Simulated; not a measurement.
# Hg2Os4, r2SCAN: a self-consistent calculation at fixed positions

Program: an electronic-structure code (development build), plane waves with its own PAW datasets. The cell is a known structure type with other elements put in, at an estimated volume. It was generated, and needn't be a real material.

## Input

Lengths are in Å, energies in eV and positions fractional. Keys for the starting density, mixing and convergence are left out.

```yaml
crystal:
  lattice:
    - [0.0, 3.891546, 3.891546]
    - [3.891546, 0.0, 3.891546]
    - [3.891546, 3.891546, 0.0]
  atoms:
    - { symbol: Hg, position: [0.0, 0.0, 0.0] }
    - { symbol: Hg, position: [0.25, 0.25, 0.25] }
    - { symbol: Os, position: [0.625, 0.625, 0.625] }
    - { symbol: Os, position: [0.125, 0.625, 0.625] }
    - { symbol: Os, position: [0.625, 0.625, 0.125] }
    - { symbol: Os, position: [0.625, 0.125, 0.625] }
kpoints:
  mp_grid: { grid: [4, 4, 4], shift: [0.0, 0.0, 0.0] }
magnetization:
  spin_polarized: false
scf:
  occupations: { method: fermi_dirac, width: 0.0171 }
  lower_state_search: "off"
hamiltonian:
  pseudopotentials: { kind: paw }
  xc: r2scan
basis:
  ecutwfc: 500
```

## Result

- Free energy: -73238.1400 eV per cell, -12206.3567 eV per atom (its zero depends on the PAW datasets)
- Energy extrapolated to zero smearing: -73238.1362 eV per cell
- Valence electrons: 104
- k-points at the start of the run: 8
- Spin: not polarised

Electrons near each atom are the smooth valence density's integral over a sphere (radii in Å: Hg 1.40, Os 1.40). The spheres may overlap, only waves up to 11 Å⁻¹ are summed, and the values aren't ionic charges.

| Atom | Electrons |
|---|---|
| Hg 1 | 18.44 |
| Hg 2 | 18.44 |
| Os 3 | 14.64 |
| Os 4 | 14.64 |
| Os 5 | 14.64 |
| Os 6 | 14.64 |

Long-wave Fourier components of the smooth valence density, as its integral over the cell times exp(-iG·r), in electrons:

| h k l | d, Å | Re | Im |
|---|---|---|---|
| 0 0 1 | 4.494 | -1.31 | 1.31 |
| 0 1 0 | 4.494 | -1.31 | 1.31 |
| 1 0 0 | 4.494 | -1.31 | 1.31 |
| 1 1 1 | 4.494 | -1.31 | -1.31 |
| 0 1 -1 | 2.752 | 23.1 | 0.00 |
| 1 0 -1 | 2.752 | 23.1 | 0.00 |
| 1 1 2 | 2.752 | 23.1 | 0.00 |
| 1 2 1 | 2.752 | 23.1 | 0.00 |
| 1 -1 0 | 2.752 | 23.1 | 0.00 |
| 2 1 1 | 2.752 | 23.1 | 0.00 |
| 0 1 2 | 2.347 | 19.1 | 19.1 |
| 0 2 1 | 2.347 | 19.1 | 19.1 |
| 1 0 2 | 2.347 | 19.1 | 19.1 |
| 1 1 -1 | 2.347 | 19.1 | -19.1 |

This state isn't known to be the ground state.
